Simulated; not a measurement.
# In6Se8, r2SCAN: a self-consistent calculation at fixed positions

Program: an electronic-structure code (development build), plane waves with its own PAW datasets. The cell is a known structure type with other elements put in, then strained and with its atoms displaced. It was generated, and needn't be a real material.

## Input

Lengths are in Å, energies in eV and positions fractional. Keys for the starting density, mixing and convergence are left out.

```yaml
crystal:
  lattice:
    - [0.0371, 5.384117, 5.500035]
    - [5.644733, -0.039617, 5.576752]
    - [5.644671, 5.460771, -0.039554]
  atoms:
    - { symbol: In, position: [0.995998, 0.96739, 0.035414] }
    - { symbol: In, position: [0.239286, 0.234581, 0.285527] }
    - { symbol: In, position: [0.640784, 0.629734, 0.617358] }
    - { symbol: In, position: [0.104107, 0.674151, 0.618166] }
    - { symbol: In, position: [0.60783, 0.620831, 0.140789] }
    - { symbol: In, position: [0.609802, 0.137279, 0.630299] }
    - { symbol: Se, position: [0.38481, 0.36439, 0.420548] }
    - { symbol: Se, position: [0.383181, 0.862555, 0.838573] }
    - { symbol: Se, position: [0.343092, 0.368753, 0.855106] }
    - { symbol: Se, position: [0.853583, 0.415078, 0.861963] }
    - { symbol: Se, position: [0.864982, 0.391522, 0.37307] }
    - { symbol: Se, position: [0.879396, 0.856677, 0.872797] }
    - { symbol: Se, position: [0.38649, 0.836813, 0.388829] }
    - { symbol: Se, position: [0.841461, 0.883989, 0.367781] }
kpoints:
  mp_grid: { grid: [3, 3, 3], shift: [0.5, 0.5, 0.5] }
magnetization:
  spin_polarized: false
scf:
  occupations: { method: methfessel_paxton, width: 0.0156 }
  lower_state_search: "off"
hamiltonian:
  pseudopotentials: { kind: paw }
  xc: r2scan
basis:
  ecutwfc: 500
```

## Result

- Free energy: -77500.2472 eV per cell, -5535.7319 eV per atom (its zero depends on the PAW datasets)
- Energy extrapolated to zero smearing: -77500.2472 eV per cell
- Valence electrons: 206
- k-points at the start of the run: 14
- Spin: not polarised

Electrons near each atom are the smooth valence density's integral over a sphere (radii in Å: In 1.40, Se 1.40). The spheres may overlap, only waves up to 11 Å⁻¹ are summed, and the values aren't ionic charges.

| Atom | Electrons |
|---|---|
| In 1 | 11.80 |
| In 2 | 11.55 |
| In 3 | 11.59 |
| In 4 | 11.55 |
| In 5 | 11.44 |
| In 6 | 11.55 |
| Se 7 | 15.27 |
| Se 8 | 15.20 |
| Se 9 | 15.11 |
| Se 10 | 15.12 |
| Se 11 | 15.26 |
| Se 12 | 15.23 |
| Se 13 | 15.29 |
| Se 14 | 15.46 |

Long-wave Fourier components of the smooth valence density, as its integral over the cell times exp(-iG·r), in electrons:

| h k l | d, Å | Re | Im |
|---|---|---|---|
| 0 0 1 | 6.444 | -16.3 | 9.24 |
| 0 1 0 | 6.443 | -8.11 | 14.7 |
| 1 1 1 | 6.380 | -8.18 | -7.90 |
| 1 0 0 | 6.324 | -7.46 | 8.71 |
| 0 1 1 | 5.626 | -0.39 | 0.83 |
| 1 1 0 | 5.557 | -4.73 | 0.42 |
| 1 0 1 | 5.441 | 13.9 | -0.48 |
| 1 2 1 | 3.967 | 17.0 | 9.59 |
| 1 0 -1 | 3.940 | 17.8 | 4.95 |
| 0 1 -1 | 3.930 | 16.7 | 6.79 |
| 1 1 2 | 3.925 | 20.0 | -2.36 |
| 1 -1 0 | 3.898 | 19.8 | -6.64 |
| 2 1 1 | 3.847 | 15.9 | 17.4 |
| 0 1 2 | 3.385 | 14.0 | 7.17 |

This state isn't known to be the ground state.
